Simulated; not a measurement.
# Mg2La2Ge2, PBE with spin-orbit coupling: a self-consistent calculation at fixed positions

Program: an electronic-structure code (development build), plane waves with its own PAW datasets. The cell is a known structure type with other elements put in, then strained and with its atoms displaced. It was generated, and needn't be a real material.

## Input

Lengths are in Å, energies in eV and positions fractional. Keys for the starting density, mixing and convergence are left out.

```yaml
crystal:
  lattice:
    - [4.302363, -0.011552, 0.006103]
    - [-0.011552, 4.331514, -0.000923]
    - [0.010227, -0.001547, 7.215513]
  atoms:
    - { symbol: Mg, position: [0.00685, 0.988727, 0.999222] }
    - { symbol: Mg, position: [0.482149, 0.495316, 0.00054] }
    - { symbol: La, position: [0.004164, 0.485608, 0.332428] }
    - { symbol: La, position: [0.511349, 0.019203, 0.674477] }
    - { symbol: Ge, position: [0.991698, 0.491909, 0.827131] }
    - { symbol: Ge, position: [0.501913, 0.998654, 0.167786] }
kpoints:
  mp_grid: { grid: [4, 4, 3], shift: [0.5, 0.5, 0.5] }
magnetization:
  noncollinear: true
  spin_orbit: true
scf:
  occupations: { method: fermi_dirac }
hamiltonian:
  pseudopotentials: { kind: paw_fr }
  xc: pbe
basis:
  ecutwfc: 420
```

## Result

- Free energy: -24950.4267 eV per cell, -4158.4044 eV per atom (its zero depends on the PAW datasets)
- Energy extrapolated to zero smearing: -24950.3380 eV per cell
- Valence electrons: 70
- k-points at the start of the run: 24
- Spin: spinor wavefunctions, with every site's spin moment under 0.01 μB

Electrons near each atom are the smooth valence density's integral over a sphere (radii in Å: Mg 1.40, La 1.40, Ge 1.40). The spheres may overlap, only waves up to 11 Å⁻¹ are summed, and the values aren't ionic charges.

| Atom | Electrons |
|---|---|
| Mg 1 | 9.54 |
| Mg 2 | 9.54 |
| La 3 | 8.24 |
| La 4 | 8.26 |
| Ge 5 | 13.26 |
| Ge 6 | 13.26 |

Long-wave Fourier components of the smooth valence density, as its integral over the cell times exp(-iG·r), in electrons:

| h k l | d, Å | Re | Im |
|---|---|---|---|
| 0 0 1 | 7.215 | 22.4 | 0.41 |
| 0 1 0 | 4.332 | -0.02 | -1.52 |
| 1 0 0 | 4.302 | 0.03 | -0.25 |
| 0 1 -1 | 3.714 | -0.22 | 10.2 |
| 0 1 1 | 3.713 | 1.24 | -8.87 |
| 1 0 1 | 3.700 | -1.35 | 8.62 |
| 1 0 -1 | 3.691 | 0.38 | -10.6 |
| 0 0 2 | 3.608 | -2.08 | -0.10 |
| 1 -1 0 | 3.061 | -13.5 | 0.24 |
| 1 1 0 | 3.044 | -13.3 | 0.75 |
| 1 -1 1 | 2.820 | 8.76 | -0.48 |
| 1 -1 -1 | 2.815 | 7.37 | -0.02 |
| 1 1 1 | 2.807 | 8.15 | 0.45 |
| 1 1 -1 | 2.803 | 7.94 | 0.67 |

A later search on this cell and these settings reached a state 8.5 meV per atom lower, so the state above isn't the ground state.
